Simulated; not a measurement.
# Zr2In2, PBE: a self-consistent calculation at fixed positions

Program: an electronic-structure code (development build), plane waves with its own PAW datasets. The cell is a known structure type with other elements put in, then strained and with its atoms displaced. It was generated, and needn't be a real material.

## Input

Lengths are in Å, energies in eV and positions fractional. Keys for the starting density, mixing and convergence are left out.

```yaml
crystal:
  lattice:
    - [3.920214, -0.032778, 0.058923]
    - [-1.988494, 3.323089, -0.0777]
    - [0.099079, -0.093662, 6.425362]
  atoms:
    - { symbol: Zr, position: [0.328202, 0.665971, 0.252949] }
    - { symbol: Zr, position: [0.656743, 0.326133, 0.757958] }
    - { symbol: In, position: [0.996027, 0.988826, 0.989115] }
    - { symbol: In, position: [0.009291, 0.002323, 0.49766] }
kpoints:
  mp_grid: { grid: [5, 5, 3], shift: [0.5, 0.0, 0.0] }
magnetization:
  spin_polarized: false
scf:
  occupations: { method: fermi_dirac }
  lower_state_search: "off"
hamiltonian:
  pseudopotentials: { kind: paw }
  xc: pbe
basis:
  ecutwfc: 420
```

## Result

- Free energy: -19561.6630 eV per cell, -4890.4158 eV per atom (its zero depends on the PAW datasets)
- Energy extrapolated to zero smearing: -19561.6252 eV per cell
- Valence electrons: 50
- k-points at the start of the run: 38
- Spin: not polarised

Electrons near each atom are the smooth valence density's integral over a sphere (radii in Å: Zr 1.40, In 1.40). The spheres may overlap, only waves up to 11 Å⁻¹ are summed, and the values aren't ionic charges.

| Atom | Electrons |
|---|---|
| Zr 1 | 10.17 |
| Zr 2 | 10.23 |
| In 3 | 12.00 |
| In 4 | 11.96 |

Long-wave Fourier components of the smooth valence density, as its integral over the cell times exp(-iG·r), in electrons:

| h k l | d, Å | Re | Im |
|---|---|---|---|
| 0 0 1 | 6.421 | 0.30 | 0.60 |
| 1 -1 0 | 3.395 | 9.86 | -0.92 |
| 1 0 0 | 3.347 | 9.66 | -0.61 |
| 0 1 0 | 3.305 | 10.0 | 0.29 |
| 0 0 2 | 3.211 | 3.32 | 2.21 |
| 1 -1 1 | 3.053 | 10.3 | 0.27 |
| 1 0 1 | 2.982 | -10.1 | 0.91 |
| 0 1 -1 | 2.974 | -10.3 | -0.37 |
| 1 0 -1 | 2.954 | 9.76 | 1.03 |
| 1 -1 -1 | 2.952 | -10.0 | -0.98 |
| 0 1 1 | 2.905 | 9.68 | 0.92 |
| 1 -1 2 | 2.382 | 16.4 | 0.26 |
| 0 1 -2 | 2.337 | 15.3 | -0.29 |
| 1 0 2 | 2.330 | 15.5 | 0.69 |

This state isn't known to be the ground state.
